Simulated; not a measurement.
# BaScO3, r2SCAN: a self-consistent calculation at fixed positions

Program: an electronic-structure code (development build), plane waves with its own PAW datasets. The cell is a known structure type with other elements put in, at an estimated volume. It was generated, and needn't be a real material.

## Input

Lengths are in Å, energies in eV and positions fractional. Keys for the starting density, mixing and convergence are left out.

```yaml
crystal:
  lattice:
    - [4.136187, 0.0, 0.0]
    - [0.0, 4.136187, 0.0]
    - [0.0, 0.0, 4.136187]
  atoms:
    - { symbol: Ba, position: [0.0, 0.0, 0.0] }
    - { symbol: Sc, position: [0.5, 0.5, 0.5] }
    - { symbol: O, position: [0.0, 0.5, 0.5] }
    - { symbol: O, position: [0.5, 0.0, 0.5] }
    - { symbol: O, position: [0.5, 0.5, 0.0] }
kpoints:
  mp_grid: { grid: [4, 4, 4], shift: [0.5, 0.5, 0.5] }
magnetization:
  spin_polarized: false
scf:
  occupations: { method: fermi_dirac }
  lower_state_search: "off"
hamiltonian:
  pseudopotentials: { kind: paw }
  xc: r2scan
basis:
  ecutwfc: 500
```

## Result

- Free energy: -9818.2025 eV per cell, -1963.6405 eV per atom (its zero depends on the PAW datasets)
- Energy extrapolated to zero smearing: -9818.1240 eV per cell
- Valence electrons: 39
- k-points at the start of the run: 4
- Spin: not polarised

Electrons near each atom are the smooth valence density's integral over a sphere (radii in Å: Ba 1.40, Sc 1.40, O 0.95). The spheres may overlap, only waves up to 11 Å⁻¹ are summed, and the values aren't ionic charges.

| Atom | Electrons |
|---|---|
| Ba 1 | 7.37 |
| Sc 2 | 10.27 |
| O 3 | 5.66 |
| O 4 | 5.66 |
| O 5 | 5.66 |

Long-wave Fourier components of the smooth valence density, as its integral over the cell times exp(-iG·r), in electrons:

| h k l | d, Å | Re | Im |
|---|---|---|---|
| 0 0 1 | 4.136 | -7.70 | 0.00 |
| 0 1 0 | 4.136 | -7.70 | 0.00 |
| 1 0 0 | 4.136 | -7.70 | 0.00 |
| 0 1 1 | 2.925 | 4.98 | 0.00 |
| 0 1 -1 | 2.925 | 4.98 | 0.00 |
| 1 0 1 | 2.925 | 4.98 | 0.00 |
| 1 0 -1 | 2.925 | 4.98 | 0.00 |
| 1 1 0 | 2.925 | 4.98 | 0.00 |
| 1 -1 0 | 2.925 | 4.98 | 0.00 |
| 1 1 1 | 2.388 | 8.18 | 0.00 |
| 1 1 -1 | 2.388 | 8.18 | 0.00 |
| 1 -1 1 | 2.388 | 8.18 | 0.00 |
| 1 -1 -1 | 2.388 | 8.18 | 0.00 |
| 0 0 2 | 2.068 | 14.9 | 0.00 |

This state isn't known to be the ground state.
